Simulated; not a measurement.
# Ag2Gd2, PBE: a self-consistent calculation at fixed positions

Program: an electronic-structure code (development build), plane waves with its own PAW datasets. The cell matches entry 1509358 of the Crystallography Open Database, at 0.977 times its volume per atom.

## Input

Lengths are in Å, energies in eV and positions fractional. Keys for the starting density, mixing and convergence are left out.

```yaml
crystal:
  lattice:
    - [3.63167448, 3.63167448, 0.0]
    - [3.63167448, -3.63167448, 0.0]
    - [0.0, 0.0, 3.63167448]
  atoms:
    - { symbol: Ag, position: [0.0, 0.0, 0.0], spin: 0.0 }
    - { symbol: Ag, position: [0.5, 0.5, 0.0], spin: 0.0 }
    - { symbol: Gd, position: [0.0, 0.5, 0.5], spin: 7.0 }
    - { symbol: Gd, position: [0.5, 0.0, 0.5], spin: -7.0 }
kpoints:
  mp_grid: { grid: [4, 4, 5], shift: [0.5, 0.5, 0.0] }
magnetization:
  spin_polarized: true
scf:
  occupations: { method: fermi_dirac, width: 0.074 }
hamiltonian:
  pseudopotentials: { kind: paw }
  xc: pbe
basis:
  ecutwfc: 420
```

## Result

- Free energy: -33846.8686 eV per cell, -8461.7172 eV per atom (its zero depends on the PAW datasets)
- Energy extrapolated to zero smearing: -33846.8417 eV per cell
- Valence electrons: 74
- k-points at the start of the run: 9
- Spin: collinear
- Total spin moment of the cell: about 0.0 μB

Electrons near each atom are the smooth valence density's integral over a sphere (radii in Å: Ag 1.40, Gd 1.40). The spheres may overlap, only waves up to 11 Å⁻¹ are summed, and the values aren't ionic charges. The spin moments are the program's own, from other spheres that don't overlap.

| Atom | Electrons | Spin moment, μB |
|---|---|---|
| Ag 1 | 18.14 | 0.00 |
| Ag 2 | 18.14 | 0.00 |
| Gd 3 | 15.70 | 7.03 |
| Gd 4 | 15.70 | -7.03 |

Long-wave Fourier components of the smooth valence density, as its integral over the cell times exp(-iG·r), in electrons:

| h k l | d, Å | Re | Im |
|---|---|---|---|
| 0 0 1 | 3.632 | 4.57 | 0.00 |
| 1 1 0 | 3.632 | 4.54 | 0.00 |
| 1 -1 0 | 3.632 | 4.54 | 0.00 |
| 0 2 0 | 2.568 | 40.1 | 0.00 |
| 1 1 1 | 2.568 | 40.0 | 0.00 |
| 1 1 -1 | 2.568 | 40.0 | 0.00 |
| 1 -1 1 | 2.568 | 40.0 | 0.00 |
| 1 -1 -1 | 2.568 | 40.0 | 0.00 |
| 2 0 0 | 2.568 | 40.1 | 0.00 |
| 0 2 1 | 2.097 | 3.40 | 0.00 |
| 0 2 -1 | 2.097 | 3.40 | 0.00 |
| 2 0 1 | 2.097 | 3.40 | 0.00 |
| 2 0 -1 | 2.097 | 3.40 | 0.00 |
| 0 0 2 | 1.816 | 25.4 | 0.00 |

This state isn't known to be the ground state.
